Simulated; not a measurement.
# S2Ni2O2, PBE: a self-consistent calculation at fixed positions

Program: an electronic-structure code (development build), plane waves with its own PAW datasets. The cell is a known structure type with other elements put in, then strained and with its atoms displaced. It was generated, and needn't be a real material.

## Input

Lengths are in Å, energies in eV and positions fractional. Keys for the starting density, mixing and convergence are left out.

```yaml
crystal:
  lattice:
    - [3.445131, -0.025476, -0.016636]
    - [-0.025476, 3.322777, -0.039652]
    - [-0.03042, -0.072507, 6.213061]
  atoms:
    - { symbol: S, position: [0.246951, 0.246904, 0.167629] }
    - { symbol: S, position: [0.73255, 0.743792, 0.823601] }
    - { symbol: Ni, position: [0.256574, 0.260907, 0.637903] }
    - { symbol: Ni, position: [0.753009, 0.732302, 0.368721] }
    - { symbol: O, position: [0.748971, 0.241107, 0.005856] }
    - { symbol: O, position: [0.243856, 0.73662, 0.004097] }
kpoints:
  mp_grid: { grid: [5, 5, 3], shift: [0.0, 0.0, 0.5] }
magnetization:
  spin_polarized: true
scf:
  occupations: { method: fermi_dirac }
hamiltonian:
  pseudopotentials: { kind: paw }
  xc: pbe
basis:
  ecutwfc: 420
```

## Result

- Free energy: -14607.7413 eV per cell, -2434.6235 eV per atom (its zero depends on the PAW datasets)
- Energy extrapolated to zero smearing: -14607.6875 eV per cell
- Valence electrons: 60
- k-points at the start of the run: 38
- Spin: collinear, with every site's spin moment under 0.01 μB

Electrons near each atom are the smooth valence density's integral over a sphere (radii in Å: S 1.32, Ni 1.38, O 0.95). The spheres may overlap, only waves up to 11 Å⁻¹ are summed, and the values aren't ionic charges.

| Atom | Electrons |
|---|---|
| S 1 | 5.47 |
| S 2 | 5.36 |
| Ni 3 | 17.17 |
| Ni 4 | 17.15 |
| O 5 | 5.64 |
| O 6 | 5.65 |

Long-wave Fourier components of the smooth valence density, as its integral over the cell times exp(-iG·r), in electrons:

| h k l | d, Å | Re | Im |
|---|---|---|---|
| 0 0 1 | 6.212 | -6.59 | 0.26 |
| 1 0 0 | 3.445 | -0.46 | 0.03 |
| 0 1 0 | 3.322 | -2.76 | -0.03 |
| 0 0 2 | 3.106 | 2.51 | -0.54 |
| 1 0 -1 | 3.025 | -15.8 | 0.38 |
| 1 0 1 | 3.000 | 16.3 | -1.45 |
| 0 1 -1 | 2.959 | -14.3 | -0.76 |
| 0 1 1 | 2.901 | 17.2 | -0.22 |
| 1 -1 0 | 2.410 | 19.6 | -0.81 |
| 1 1 0 | 2.373 | -19.3 | 0.62 |
| 1 0 -2 | 2.318 | 25.6 | 0.28 |
| 0 1 -2 | 2.296 | 25.4 | 1.45 |
| 1 0 2 | 2.295 | -24.9 | 1.45 |
| 1 -1 1 | 2.254 | -22.3 | 1.79 |

This state isn't known to be the ground state.
